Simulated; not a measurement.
# Cd2H4O4, PBE: a self-consistent calculation at fixed positions

Program: an electronic-structure code (development build), plane waves with its own PAW datasets. The cell is strained, with displaced atoms. It was generated, and needn't be a real material.

## Input

Lengths are in Å, energies in eV and positions fractional. Keys for the starting density, mixing and convergence are left out.

```yaml
crystal:
  lattice:
    - [-0.17687, 0.005949, 3.46369]
    - [5.762305, -0.061985, -0.141488]
    - [2.736779, 5.075775, 1.668554]
  atoms:
    - { symbol: Cd, position: [0.839051, 0.853517, 0.298566] }
    - { symbol: Cd, position: [0.15456, 0.145906, 0.697069] }
    - { symbol: H, position: [0.158466, 0.671903, 0.68483] }
    - { symbol: H, position: [0.851169, 0.356329, 0.315381] }
    - { symbol: H, position: [0.833834, 0.49146, 0.007852] }
    - { symbol: O, position: [0.486775, 0.114916, 0.001637] }
    - { symbol: O, position: [0.212014, 0.599365, 0.558307] }
    - { symbol: O, position: [0.763331, 0.157764, 0.443767] }
    - { symbol: H, position: [0.238798, 0.664603, 0.003418] }
    - { symbol: O, position: [0.938206, 0.688158, 0.001611] }
kpoints:
  mp_grid: { grid: [6, 4, 4], shift: [0.0, 0.0, 0.0] }
magnetization:
  spin_polarized: false
scf:
  occupations: { method: cold, width: 0.0141 }
  lower_state_search: "off"
hamiltonian:
  pseudopotentials: { kind: paw }
  xc: pbe
basis:
  ecutwfc: 420
```

## Result

- Free energy: -18839.8643 eV per cell, -1883.9864 eV per atom (its zero depends on the PAW datasets)
- Energy extrapolated to zero smearing: -18839.8643 eV per cell
- Valence electrons: 68
- k-points at the start of the run: 52
- Spin: not polarised

Electrons near each atom are the smooth valence density's integral over a sphere (radii in Å: Cd 1.40, H 0.66, O 0.95). The spheres may overlap, only waves up to 11 Å⁻¹ are summed, and the values aren't ionic charges.

| Atom | Electrons |
|---|---|
| Cd 1 | 18.70 |
| Cd 2 | 18.70 |
| H 3 | 0.99 |
| H 4 | 0.94 |
| H 5 | 0.69 |
| O 6 | 5.49 |
| O 7 | 5.77 |
| O 8 | 5.77 |
| H 9 | 0.83 |
| O 10 | 5.80 |

Long-wave Fourier components of the smooth valence density, as its integral over the cell times exp(-iG·r), in electrons:

| h k l | d, Å | Re | Im |
|---|---|---|---|
| 0 0 1 | 5.103 | -9.16 | -0.23 |
| 0 1 0 | 5.054 | 19.5 | 0.52 |
| 0 1 1 | 4.962 | 18.1 | 0.82 |
| 1 0 1 | 3.277 | 20.0 | 2.02 |
| 1 0 0 | 3.273 | 17.6 | 1.71 |
| 1 -1 0 | 3.067 | 15.2 | -1.89 |
| 0 1 -1 | 2.955 | -19.9 | 4.97 |
| 0 1 2 | 2.900 | -20.0 | 3.80 |
| 0 2 1 | 2.873 | 25.2 | 1.50 |
| 1 1 1 | 2.869 | 12.8 | 0.30 |
| 1 -1 1 | 2.644 | -3.30 | -12.2 |
| 1 -1 -1 | 2.613 | -6.34 | -12.0 |
| 0 0 2 | 2.551 | -5.16 | -0.82 |
| 0 2 0 | 2.527 | -9.06 | -14.3 |

This state isn't known to be the ground state.
